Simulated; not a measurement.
# Sc2C2O6, PBE: a self-consistent calculation at fixed positions

Program: an electronic-structure code (development build), plane waves with its own PAW datasets. The cell is a known structure type with other elements put in, at an estimated volume. It was generated, and needn't be a real material.

## Input

Lengths are in Å, energies in eV and positions fractional. Keys for the starting density, mixing and convergence are left out.

```yaml
crystal:
  lattice:
    - [4.780889, 0.0, 0.0]
    - [-2.390445, 4.140373, 0.0]
    - [0.0, -2.760246, 5.450181]
  atoms:
    - { symbol: Sc, position: [0.0, 0.0, 0.0] }
    - { symbol: Sc, position: [0.5, 0.0, 0.5] }
    - { symbol: C, position: [0.25, 0.5, 0.75] }
    - { symbol: C, position: [0.75, 0.5, 0.25] }
    - { symbol: O, position: [0.505, 0.5, 0.75] }
    - { symbol: O, position: [0.25, 0.755, 0.75] }
    - { symbol: O, position: [0.995, 0.245, 0.75] }
    - { symbol: O, position: [0.495, 0.5, 0.25] }
    - { symbol: O, position: [0.75, 0.245, 0.25] }
    - { symbol: O, position: [0.005, 0.755, 0.25] }
kpoints:
  mp_grid: { grid: [5, 5, 4], shift: [0.0, 0.0, 0.5] }
magnetization:
  spin_polarized: false
scf:
  occupations: { method: fermi_dirac }
  lower_state_search: "off"
hamiltonian:
  pseudopotentials: { kind: paw }
  xc: pbe
basis:
  ecutwfc: 420
```

## Result

- Free energy: -8180.8681 eV per cell, -818.0868 eV per atom (its zero depends on the PAW datasets)
- Energy extrapolated to zero smearing: -8180.7049 eV per cell
- Valence electrons: 66
- k-points at the start of the run: 30
- Spin: not polarised

Electrons near each atom are the smooth valence density's integral over a sphere (radii in Å: Sc 1.40, C 1.06, O 0.95). The spheres may overlap, only waves up to 11 Å⁻¹ are summed, and the values aren't ionic charges.

| Atom | Electrons |
|---|---|
| Sc 1 | 9.65 |
| Sc 2 | 9.65 |
| C 3 | 6.88 |
| C 4 | 6.88 |
| O 5 | 6.11 |
| O 6 | 6.11 |
| O 7 | 6.11 |
| O 8 | 6.11 |
| O 9 | 6.11 |
| O 10 | 6.11 |

Long-wave Fourier components of the smooth valence density, as its integral over the cell times exp(-iG·r), in electrons:

| h k l | d, Å | Re | Im |
|---|---|---|---|
| 0 1 0 | 3.694 | 0.54 | 0.00 |
| 1 0 -1 | 3.694 | 0.54 | 0.00 |
| 1 -1 1 | 3.694 | 0.54 | 0.00 |
| 0 1 -2 | 2.909 | 24.6 | 0.00 |
| 1 -1 -1 | 2.909 | 24.6 | 0.00 |
| 1 0 1 | 2.909 | 24.6 | 0.00 |
| 0 0 2 | 2.725 | -17.2 | 0.00 |
| 1 -2 1 | 2.390 | 5.29 | 0.00 |
| 1 1 -1 | 2.390 | 5.29 | 0.00 |
| 2 -1 0 | 2.390 | 5.29 | 0.00 |
| 1 1 0 | 2.189 | 14.2 | 0.00 |
| 1 1 -2 | 2.189 | -14.2 | 0.00 |
| 1 -2 0 | 2.189 | -14.2 | 0.00 |
| 1 -2 2 | 2.189 | 14.2 | 0.00 |

This state isn't known to be the ground state.
